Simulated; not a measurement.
# Ru3LuB2, PBE: a self-consistent calculation at fixed positions

Program: an electronic-structure code (development build), plane waves with its own PAW datasets. The cell is strained, with displaced atoms. It was generated, and needn't be a real material.

## Input

Lengths are in Å, energies in eV and positions fractional. Keys for the starting density, mixing and convergence are left out.

```yaml
crystal:
  lattice:
    - [2.734812, 4.847568, 0.043159]
    - [-2.751553, 4.857233, -0.021435]
    - [0.035818, 0.006955, 3.158371]
  atoms:
    - { symbol: Ru, position: [0.445137, 0.528884, 0.478446] }
    - { symbol: Ru, position: [0.485661, 0.059729, 0.490692] }
    - { symbol: Ru, position: [0.97927, 0.542396, 0.520013] }
    - { symbol: Lu, position: [0.020633, 0.98943, 0.977258] }
    - { symbol: B, position: [0.345985, 0.280517, 0.037348] }
    - { symbol: B, position: [0.697815, 0.644564, 0.968725] }
kpoints:
  mp_grid: { grid: [4, 4, 6], shift: [0.5, 0.5, 0.5] }
magnetization:
  spin_polarized: false
scf:
  occupations: { method: fermi_dirac }
  lower_state_search: "off"
hamiltonian:
  pseudopotentials: { kind: paw }
  xc: pbe
basis:
  ecutwfc: 420
```

## Result

- Free energy: -32680.9848 eV per cell, -5446.8308 eV per atom (its zero depends on the PAW datasets)
- Energy extrapolated to zero smearing: -32680.9023 eV per cell
- Valence electrons: 79
- k-points at the start of the run: 48
- Spin: not polarised

Electrons near each atom are the smooth valence density's integral over a sphere (radii in Å: Ru 1.40, Lu 1.40, B 1.15). The spheres may overlap, only waves up to 11 Å⁻¹ are summed, and the values aren't ionic charges.

| Atom | Electrons |
|---|---|
| Ru 1 | 15.29 |
| Ru 2 | 15.75 |
| Ru 3 | 15.50 |
| Lu 4 | 22.89 |
| B 5 | 3.55 |
| B 6 | 2.93 |

Long-wave Fourier components of the smooth valence density, as its integral over the cell times exp(-iG·r), in electrons:

| h k l | d, Å | Re | Im |
|---|---|---|---|
| 1 1 0 | 4.852 | 5.76 | 5.97 |
| 0 1 0 | 4.783 | 6.03 | 1.96 |
| 1 0 0 | 4.768 | 6.66 | -6.34 |
| 0 0 1 | 3.158 | -9.75 | 1.77 |
| 1 2 0 | 2.791 | 10.7 | 3.16 |
| 2 1 0 | 2.782 | 10.4 | -9.37 |
| 1 -1 0 | 2.743 | 9.58 | -7.24 |
| 1 0 1 | 2.660 | 21.9 | 5.66 |
| 0 1 -1 | 2.657 | 24.3 | -1.59 |
| 1 1 1 | 2.652 | 23.3 | -5.44 |
| 1 1 -1 | 2.641 | 21.7 | -6.62 |
| 0 1 1 | 2.614 | 22.2 | 1.96 |
| 1 0 -1 | 2.606 | 23.1 | -4.34 |
| 2 2 0 | 2.426 | 35.4 | -5.66 |

This state isn't known to be the ground state.
